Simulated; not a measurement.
# Yb4O4Br4, PBEsol: a self-consistent calculation at fixed positions

Program: an electronic-structure code (development build), plane waves with its own PAW datasets. The cell is a known structure type with other elements put in, at an estimated volume. It was generated, and needn't be a real material.

## Input

Lengths are in Å, energies in eV and positions fractional. Keys for the starting density, mixing and convergence are left out.

```yaml
crystal:
  lattice:
    - [3.910367, 3.910367, 0.0]
    - [0.0, 3.910367, 7.416751]
    - [3.910367, 0.0, 7.416751]
  atoms:
    - { symbol: Yb, position: [0.17, 0.33, 0.83], spin: 1.0 }
    - { symbol: Yb, position: [0.67, 0.83, 0.33], spin: 1.0 }
    - { symbol: Yb, position: [0.33, 0.67, 0.17], spin: 1.0 }
    - { symbol: Yb, position: [0.83, 0.17, 0.67], spin: 1.0 }
    - { symbol: O, position: [0.0, 0.0, 0.0], spin: 0.0 }
    - { symbol: O, position: [0.5, 0.5, 0.5], spin: 0.0 }
    - { symbol: O, position: [0.0, 0.5, 0.5], spin: 0.0 }
    - { symbol: O, position: [0.5, 0.0, 0.0], spin: 0.0 }
    - { symbol: Br, position: [0.43, 0.07, 0.57], spin: 0.0 }
    - { symbol: Br, position: [0.93, 0.57, 0.07], spin: 0.0 }
    - { symbol: Br, position: [0.07, 0.93, 0.43], spin: 0.0 }
    - { symbol: Br, position: [0.57, 0.43, 0.93], spin: 0.0 }
kpoints:
  mp_grid: { grid: [4, 4, 4], shift: [0.0, 0.5, 0.5] }
magnetization:
  spin_polarized: true
scf:
  occupations: { method: fermi_dirac }
hamiltonian:
  pseudopotentials: { kind: paw }
  xc: pbesol
total_charge: -1
basis:
  ecutwfc: 420
```

## Result

- Free energy: -67905.0463 eV per cell, -5658.7539 eV per atom (its zero depends on the PAW datasets)
- Energy extrapolated to zero smearing: -67904.6922 eV per cell
- Valence electrons: 149
- k-points at the start of the run: 11
- Spin: collinear
- Total spin moment of the cell: about 2.8 μB

Electrons near each atom are the smooth valence density's integral over a sphere (radii in Å: Yb 1.40, O 0.95, Br 1.40). The spheres may overlap, only waves up to 11 Å⁻¹ are summed, and the values aren't ionic charges. The spin moments are the program's own, from other spheres that don't overlap.

| Atom | Electrons | Spin moment, μB |
|---|---|---|
| Yb 1 | 22.08 | 0.61 |
| Yb 2 | 22.08 | 0.61 |
| Yb 3 | 22.08 | 0.61 |
| Yb 4 | 22.08 | 0.61 |
| O 5 | 5.68 | 0.10 |
| O 6 | 5.68 | 0.10 |
| O 7 | 5.68 | 0.10 |
| O 8 | 5.68 | 0.10 |
| Br 9 | 6.15 | 0.01 |
| Br 10 | 6.15 | 0.01 |
| Br 11 | 6.15 | 0.01 |
| Br 12 | 6.15 | 0.01 |

Long-wave Fourier components of the smooth valence density, as its integral over the cell times exp(-iG·r), in electrons:

| h k l | d, Å | Re | Im |
|---|---|---|---|
| 0 1 1 | 7.417 | 55.2 | 0.00 |
| 0 2 2 | 3.708 | -13.6 | 0.00 |
| 1 0 -1 | 3.459 | 0.00 | -48.4 |
| 1 1 2 | 3.459 | 0.00 | -48.4 |
| 1 2 1 | 3.459 | 0.00 | 48.4 |
| 1 -1 0 | 3.459 | 0.00 | 48.4 |
| 0 1 -1 | 2.765 | -54.7 | 0.00 |
| 2 1 1 | 2.765 | -54.7 | 0.00 |
| 1 2 3 | 2.691 | 0.00 | -64.4 |
| 1 3 2 | 2.691 | 0.00 | 64.4 |
| 1 -2 -1 | 2.691 | 0.00 | 64.4 |
| 1 -1 -2 | 2.691 | 0.00 | -64.4 |
| 0 0 2 | 2.591 | -10.3 | 0.00 |
| 0 2 0 | 2.591 | -10.3 | 0.00 |

This state isn't known to be the ground state.
